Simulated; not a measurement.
# TbBPd3, a composed functional: a self-consistent calculation at fixed positions

Program: an electronic-structure code (development build), plane waves with its own PAW datasets. The cell matches entry 1511299 of the Crystallography Open Database, at 1.029 times its volume per atom.

## Input

Lengths are in Å, energies in eV and positions fractional. Keys for the starting density, mixing and convergence are left out.

```yaml
crystal:
  lattice:
    - [4.17709004, 0.0, 0.0]
    - [0.0, 4.17709004, 0.0]
    - [0.0, 0.0, 4.17709004]
  atoms:
    - { symbol: Tb, position: [0.0, 0.0, 0.0] }
    - { symbol: B, position: [0.5, 0.5, 0.5] }
    - { symbol: Pd, position: [0.0, 0.5, 0.5] }
    - { symbol: Pd, position: [0.5, 0.0, 0.5] }
    - { symbol: Pd, position: [0.5, 0.5, 0.0] }
kpoints:
  mp_grid: { grid: [4, 4, 4], shift: [0.5, 0.5, 0.5] }
magnetization:
  spin_polarized: false
scf:
  occupations: { method: fermi_dirac }
hamiltonian:
  pseudopotentials: { kind: paw }
  xc: { exchange: r2scan, correlation: pbe }
basis:
  ecutwfc: 500
```

## Result

- Free energy: -31065.2077 eV per cell, -6213.0415 eV per atom (its zero depends on the PAW datasets)
- Energy extrapolated to zero smearing: -31065.1007 eV per cell
- Valence electrons: 76
- k-points at the start of the run: 32 (the crystal's symmetry wasn't imposed)
- Spin: not polarised

Electrons near each atom are the smooth valence density's integral over a sphere (radii in Å: Tb 1.40, B 1.15, Pd 1.40). The spheres may overlap, only waves up to 11 Å⁻¹ are summed, and the values aren't ionic charges.

| Atom | Electrons |
|---|---|
| Tb 1 | 16.88 |
| B 2 | 3.39 |
| Pd 3 | 17.66 |
| Pd 4 | 17.66 |
| Pd 5 | 17.66 |

Long-wave Fourier components of the smooth valence density, as its integral over the cell times exp(-iG·r), in electrons:

| h k l | d, Å | Re | Im |
|---|---|---|---|
| 0 0 1 | 4.177 | -2.02 | 0.00 |
| 0 1 0 | 4.177 | -2.02 | 0.00 |
| 1 0 0 | 4.177 | -2.02 | 0.00 |
| 0 1 1 | 2.954 | 1.21 | 0.00 |
| 0 1 -1 | 2.954 | 1.21 | 0.00 |
| 1 0 1 | 2.954 | 1.21 | 0.00 |
| 1 0 -1 | 2.954 | 1.21 | 0.00 |
| 1 1 0 | 2.954 | 1.21 | 0.00 |
| 1 -1 0 | 2.954 | 1.21 | 0.00 |
| 1 1 1 | 2.412 | 37.0 | 0.00 |
| 1 1 -1 | 2.412 | 37.0 | 0.00 |
| 1 -1 1 | 2.412 | 37.0 | 0.00 |
| 1 -1 -1 | 2.412 | 37.0 | 0.00 |
| 0 0 2 | 2.088 | 32.3 | 0.00 |

This state isn't known to be the ground state.
